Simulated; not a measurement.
# O6Sr2CuTe, r2SCAN0: a self-consistent calculation at fixed positions

Program: an electronic-structure code (development build), plane waves with its own PAW datasets. The cell is strained, with displaced atoms. It was generated, and needn't be a real material.

## Input

Lengths are in Å, energies in eV and positions fractional. Keys for the starting density, mixing and convergence are left out.

```yaml
crystal:
  lattice:
    - [-0.006511, 5.578636, -0.140806]
    - [5.528483, -0.006511, -0.02784]
    - [2.782686, 2.895818, -4.334496]
  atoms:
    - { symbol: O, position: [0.233382, 0.272906, 0.005953] }
    - { symbol: O, position: [0.282617, 0.755484, 0.044421] }
    - { symbol: O, position: [0.770638, 0.682391, 0.048105] }
    - { symbol: O, position: [0.713887, 0.216895, 0.963689] }
    - { symbol: O, position: [0.270399, 0.290763, 0.400543] }
    - { symbol: O, position: [0.699776, 0.700428, 0.541819] }
    - { symbol: Sr, position: [0.712015, 0.243329, 0.518678] }
    - { symbol: Sr, position: [0.247704, 0.782916, 0.514274] }
    - { symbol: Cu, position: [0.02149, 0.965131, 0.034461] }
    - { symbol: Te, position: [0.513441, 0.507962, 0.018837] }
kpoints:
  mp_grid: { grid: [2, 2, 3], shift: [0, 0, 0] }
magnetization:
  spin_polarized: false
scf:
  occupations: { method: fermi_dirac }
hamiltonian:
  pseudopotentials: { kind: paw }
  xc: r2scan0
basis:
  ecutwfc: 500
```

## Result

The hybrid ran on the mesh above. Its free energy and density were then corrected to a 4×4×4 mesh, by adding the change that an r2SCAN run showed between the two meshes.

- Free energy: -24142.9697 eV per cell, -2414.2970 eV per atom (its zero depends on the PAW datasets)
- Valence electrons: 91
- k-points at the start of the run: 8
- Spin: not polarised

Electrons near each atom are the smooth valence density's integral over a sphere (radii in Å: O 0.95, Sr 1.40, Cu 1.40, Te 1.40). The spheres may overlap, only waves up to 11 Å⁻¹ are summed, and the values aren't ionic charges.

| Atom | Electrons |
|---|---|
| O 1 | 5.72 |
| O 2 | 5.85 |
| O 3 | 5.84 |
| O 4 | 5.69 |
| O 5 | 6.06 |
| O 6 | 5.70 |
| Sr 7 | 8.01 |
| Sr 8 | 7.98 |
| Cu 9 | 18.81 |
| Te 10 | 15.88 |

Long-wave Fourier components of the smooth valence density, as the integral over the cell of the density times exp(-iG·r), in electrons:

| h k l | d, Å | Re | Im |
|---|---|---|---|
| 1 0 1 | 4.772 | 0.50 | -4.45 |
| 0 1 1 | 4.655 | 3.99 | 2.13 |
| 0 1 0 | 4.612 | 1.15 | 3.54 |
| 1 0 0 | 4.554 | -0.38 | -1.72 |
| 0 0 1 | 4.246 | 25.8 | -7.30 |
| 1 -1 0 | 3.930 | 23.6 | -8.38 |
| 1 1 1 | 3.920 | 22.8 | 0.00 |
| 1 1 2 | 2.944 | 20.3 | -11.4 |
| 1 -1 1 | 2.926 | 21.0 | -11.7 |
| 1 -1 -1 | 2.844 | 22.5 | 2.99 |
| 1 1 0 | 2.820 | 22.9 | -0.89 |
| 2 0 1 | 2.787 | 22.3 | -3.02 |
| 0 2 1 | 2.764 | 22.9 | -0.96 |
| 1 0 2 | 2.577 | 5.20 | -3.22 |

This state isn't known to be the ground state.
